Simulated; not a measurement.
# CrGe11O24, r2SCAN +U: a self-consistent calculation at fixed positions

Program: an electronic-structure code (development build), plane waves with its own PAW datasets. The cell is a crystal's, with a point defect. It was generated, and needn't be a real material.

## Input

Lengths are in Å, energies in eV and positions fractional. Keys for the starting density, mixing and convergence are left out.

```yaml
crystal:
  lattice:
    - [4.35730396, 4.35730396, 0.0]
    - [-4.35730396, 4.35730396, 0.0]
    - [0.0, 0.0, 8.62746184]
  atoms:
    - { symbol: Cr, position: [0.0, 0.0, 0.0], spin: 1.0 }
    - { symbol: Ge, position: [0.0, 0.0, 0.333333333] }
    - { symbol: Ge, position: [0.0, 0.0, 0.666666667] }
    - { symbol: Ge, position: [0.5, 0.5, 0.0] }
    - { symbol: Ge, position: [0.5, 0.5, 0.333333333] }
    - { symbol: Ge, position: [0.5, 0.5, 0.666666667] }
    - { symbol: Ge, position: [0.5, 0.0, 0.166666667] }
    - { symbol: Ge, position: [0.5, 0.0, 0.5] }
    - { symbol: Ge, position: [0.5, 0.0, 0.833333333] }
    - { symbol: Ge, position: [0.0, 0.5, 0.166666667] }
    - { symbol: Ge, position: [0.0, 0.5, 0.5] }
    - { symbol: Ge, position: [0.0, 0.5, 0.833333333] }
    - { symbol: O, position: [0.304, 0.0, 0.0] }
    - { symbol: O, position: [0.304, 0.0, 0.333333333] }
    - { symbol: O, position: [0.304, 0.0, 0.666666667] }
    - { symbol: O, position: [0.804, 0.5, 0.0] }
    - { symbol: O, position: [0.804, 0.5, 0.333333333] }
    - { symbol: O, position: [0.804, 0.5, 0.666666667] }
    - { symbol: O, position: [0.696, 0.0, 0.0] }
    - { symbol: O, position: [0.696, 0.0, 0.333333333] }
    - { symbol: O, position: [0.696, 0.0, 0.666666667] }
    - { symbol: O, position: [0.196, 0.5, 0.0] }
    - { symbol: O, position: [0.196, 0.5, 0.333333333] }
    - { symbol: O, position: [0.196, 0.5, 0.666666667] }
    - { symbol: O, position: [0.5, 0.696, 0.166666667] }
    - { symbol: O, position: [0.5, 0.696, 0.5] }
    - { symbol: O, position: [0.5, 0.696, 0.833333333] }
    - { symbol: O, position: [0.0, 0.196, 0.166666667] }
    - { symbol: O, position: [0.0, 0.196, 0.5] }
    - { symbol: O, position: [0.0, 0.196, 0.833333333] }
    - { symbol: O, position: [0.5, 0.304, 0.166666667] }
    - { symbol: O, position: [0.5, 0.304, 0.5] }
    - { symbol: O, position: [0.5, 0.304, 0.833333333] }
    - { symbol: O, position: [0.0, 0.804, 0.166666667] }
    - { symbol: O, position: [0.0, 0.804, 0.5] }
    - { symbol: O, position: [0.0, 0.804, 0.833333333] }
kpoints:
  mp_grid: { grid: [3, 3, 2], shift: [0.0, 0.0, 0.0] }
magnetization:
  spin_polarized: true
scf:
  occupations: { method: fermi_dirac }
hamiltonian:
  pseudopotentials: { kind: paw }
  xc: r2scan
  hubbard:
    projectors: all-electron-ortho-atomic
    sites: [{ species: Cr, l: d, u_eff: 5.86 }]
basis:
  ecutwfc: 500
total_charge: 1
```

## Result

- Free energy: -64369.9786 eV per cell, -1788.0550 eV per atom (its zero depends on the PAW datasets)
- Energy extrapolated to zero smearing: -64369.8892 eV per cell
- Valence electrons: 311
- k-points at the start of the run: 8
- Spin: collinear

Electrons near each atom are the smooth valence density's integral over a sphere (radii in Å: Cr 1.40, Ge 1.40, O 0.95). The spheres may overlap, only waves up to 11 Å⁻¹ are summed, and the values aren't ionic charges. The spin moments are the program's own, from other spheres that don't overlap.

| Atom | Electrons | Spin moment, μB |
|---|---|---|
| Cr 1 | 14.84 | 1.92 |
| Ge 2 | 14.57 | 0.00 |
| Ge 3 | 14.57 | 0.00 |
| Ge 4 | 14.56 | 0.00 |
| Ge 5 | 14.56 | 0.00 |
| Ge 6 | 14.56 | 0.00 |
| Ge 7 | 14.57 | 0.00 |
| Ge 8 | 14.56 | 0.00 |
| Ge 9 | 14.57 | 0.00 |
| Ge 10 | 14.57 | 0.00 |
| Ge 11 | 14.56 | 0.00 |
| Ge 12 | 14.57 | 0.00 |
| O 13 | 5.85 | -0.10 |
| O 14 | 5.87 | -0.01 |
| O 15 | 5.87 | -0.01 |
| O 16 | 5.87 | -0.01 |
| O 17 | 5.87 | -0.01 |
| O 18 | 5.87 | -0.01 |
| O 19 | 5.85 | -0.10 |
| O 20 | 5.87 | -0.01 |
| O 21 | 5.87 | -0.01 |
| O 22 | 5.87 | -0.01 |
| O 23 | 5.87 | -0.01 |
| O 24 | 5.87 | -0.01 |
| O 25 | 5.87 | -0.01 |
| O 26 | 5.87 | -0.01 |
| O 27 | 5.87 | -0.01 |
| O 28 | 5.86 | -0.07 |
| O 29 | 5.87 | -0.01 |
| O 30 | 5.86 | -0.07 |
| O 31 | 5.87 | -0.01 |
| O 32 | 5.87 | -0.01 |
| O 33 | 5.87 | -0.01 |
| O 34 | 5.86 | -0.07 |
| O 35 | 5.87 | -0.01 |
| O 36 | 5.86 | -0.07 |

Eigenvalues of the Hubbard occupation matrices (spin up; spin down):

- Cr 1 3d: 0.39 0.39 0.47 0.97 0.98; 0.06 0.10 0.12 0.29 0.30

Long-wave Fourier components of the smooth valence density, as its integral over the cell times exp(-iG·r), in electrons:

| h k l | d, Å | Re | Im |
|---|---|---|---|
| 0 0 1 | 8.627 | -0.04 | 0.00 |
| 0 1 0 | 6.162 | -0.07 | 0.00 |
| 0 1 1 | 5.014 | -0.12 | 0.00 |
| 0 1 -1 | 5.014 | -0.12 | 0.00 |
| 1 0 1 | 5.014 | -0.08 | 0.00 |
| 1 0 -1 | 5.014 | -0.08 | 0.00 |
| 1 1 0 | 4.357 | -0.12 | 0.00 |
| 1 -1 0 | 4.357 | -0.12 | 0.00 |
| 0 0 2 | 4.314 | -0.17 | 0.00 |
| 1 1 1 | 3.889 | -0.17 | 0.00 |
| 1 1 -1 | 3.889 | -0.17 | 0.00 |
| 1 -1 1 | 3.889 | -0.17 | 0.00 |
| 1 -1 -1 | 3.889 | -0.17 | 0.00 |
| 0 1 2 | 3.534 | -0.27 | 0.00 |

This state isn't known to be the ground state.
